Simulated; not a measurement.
# Cu2O11Te2Ba4, a composed functional: a self-consistent calculation at fixed positions

Program: an electronic-structure code (development build), plane waves with its own PAW datasets. The cell is a crystal's, with a point defect. It was generated, and needn't be a real material.

## Input

Lengths are in Å, energies in eV and positions fractional. Keys for the starting density, mixing and convergence are left out.

```yaml
crystal:
  lattice:
    - [-2.835275, 2.802037, 4.322995]
    - [5.625019, 0.056388, -0.065924]
    - [2.94805, 8.507096, -4.315368]
  atoms:
    - { symbol: Cu, position: [0.984844, 0.992259, 0.991645], spin: 1.0 }
    - { symbol: Cu, position: [0.482585, 0.975883, 0.517271], spin: 1.0 }
    - { symbol: O, position: [0.101825, 0.213697, 0.123282] }
    - { symbol: O, position: [0.636494, 0.256473, 0.616775] }
    - { symbol: O, position: [0.131325, 0.729983, 0.157419] }
    - { symbol: O, position: [0.628224, 0.785662, 0.63512] }
    - { symbol: O, position: [0.904447, 0.746539, 0.863702] }
    - { symbol: O, position: [0.400672, 0.299009, 0.367019] }
    - { symbol: O, position: [0.870801, 0.248606, 0.857052] }
    - { symbol: Te, position: [0.235514, 0.483401, 0.245947] }
    - { symbol: Te, position: [0.760554, 0.475876, 0.757335] }
    - { symbol: O, position: [0.433143, 0.293977, 0.861859] }
    - { symbol: O, position: [0.951888, 0.274671, 0.35433] }
    - { symbol: O, position: [0.126494, 0.710146, 0.634354] }
    - { symbol: O, position: [0.601389, 0.746219, 0.123651] }
    - { symbol: Ba, position: [0.155054, 0.2596, 0.630156] }
    - { symbol: Ba, position: [0.633848, 0.273806, 0.121634] }
    - { symbol: Ba, position: [0.364932, 0.767411, 0.887468] }
    - { symbol: Ba, position: [0.884691, 0.721777, 0.368831] }
kpoints:
  mp_grid: { grid: [4, 4, 2], shift: [0.0, 0.5, 0.5] }
magnetization:
  spin_polarized: true
scf:
  occupations: { method: fermi_dirac }
hamiltonian:
  pseudopotentials: { kind: paw }
  xc:
    exchange: { pbe: { weight: 1.0, kappa: 1.196, mu: 0.1527 } }
    correlation: pbesol
basis:
  ecutwfc: 420
```

## Result

- Free energy: -56862.2747 eV per cell, -2992.7513 eV per atom (its zero depends on the PAW datasets)
- Energy extrapolated to zero smearing: -56862.2202 eV per cell
- Valence electrons: 176
- k-points at the start of the run: 16
- Spin: collinear, with every site's spin moment under 0.01 μB

Electrons near each atom are the smooth valence density's integral over a sphere (radii in Å: Cu 1.40, O 0.95, Te 1.40, Ba 1.40). The spheres may overlap, only waves up to 11 Å⁻¹ are summed, and the values aren't ionic charges.

| Atom | Electrons |
|---|---|
| Cu 1 | 18.73 |
| Cu 2 | 19.03 |
| O 3 | 5.66 |
| O 4 | 5.69 |
| O 5 | 5.84 |
| O 6 | 5.62 |
| O 7 | 5.73 |
| O 8 | 5.72 |
| O 9 | 5.90 |
| Te 10 | 15.91 |
| Te 11 | 15.40 |
| O 12 | 5.75 |
| O 13 | 5.92 |
| O 14 | 5.65 |
| O 15 | 5.63 |
| Ba 16 | 7.41 |
| Ba 17 | 7.40 |
| Ba 18 | 7.42 |
| Ba 19 | 7.41 |

Long-wave Fourier components of the smooth valence density, as its integral over the cell times exp(-iG·r), in electrons:

| h k l | d, Å | Re | Im |
|---|---|---|---|
| 0 0 1 | 9.433 | 5.41 | 6.76 |
| 1 0 0 | 5.105 | 6.15 | 2.13 |
| 0 1 1 | 4.840 | -1.13 | 6.86 |
| 1 -1 0 | 4.824 | -1.39 | -1.48 |
| 1 -1 -1 | 4.754 | 7.47 | 9.53 |
| 1 0 1 | 4.724 | 5.98 | -2.62 |
| 0 0 2 | 4.716 | 1.52 | -6.94 |
| 0 1 0 | 4.652 | 3.50 | -4.83 |
| 1 0 -1 | 4.287 | 50.1 | 8.39 |
| 0 1 2 | 4.027 | 58.9 | 0.43 |
| 1 -1 1 | 3.948 | 48.7 | -6.31 |
| 1 -1 -2 | 3.835 | -5.46 | -7.20 |
| 0 1 -1 | 3.721 | 3.97 | -2.13 |
| 1 0 2 | 3.683 | -10.0 | 9.86 |

This state isn't known to be the ground state.
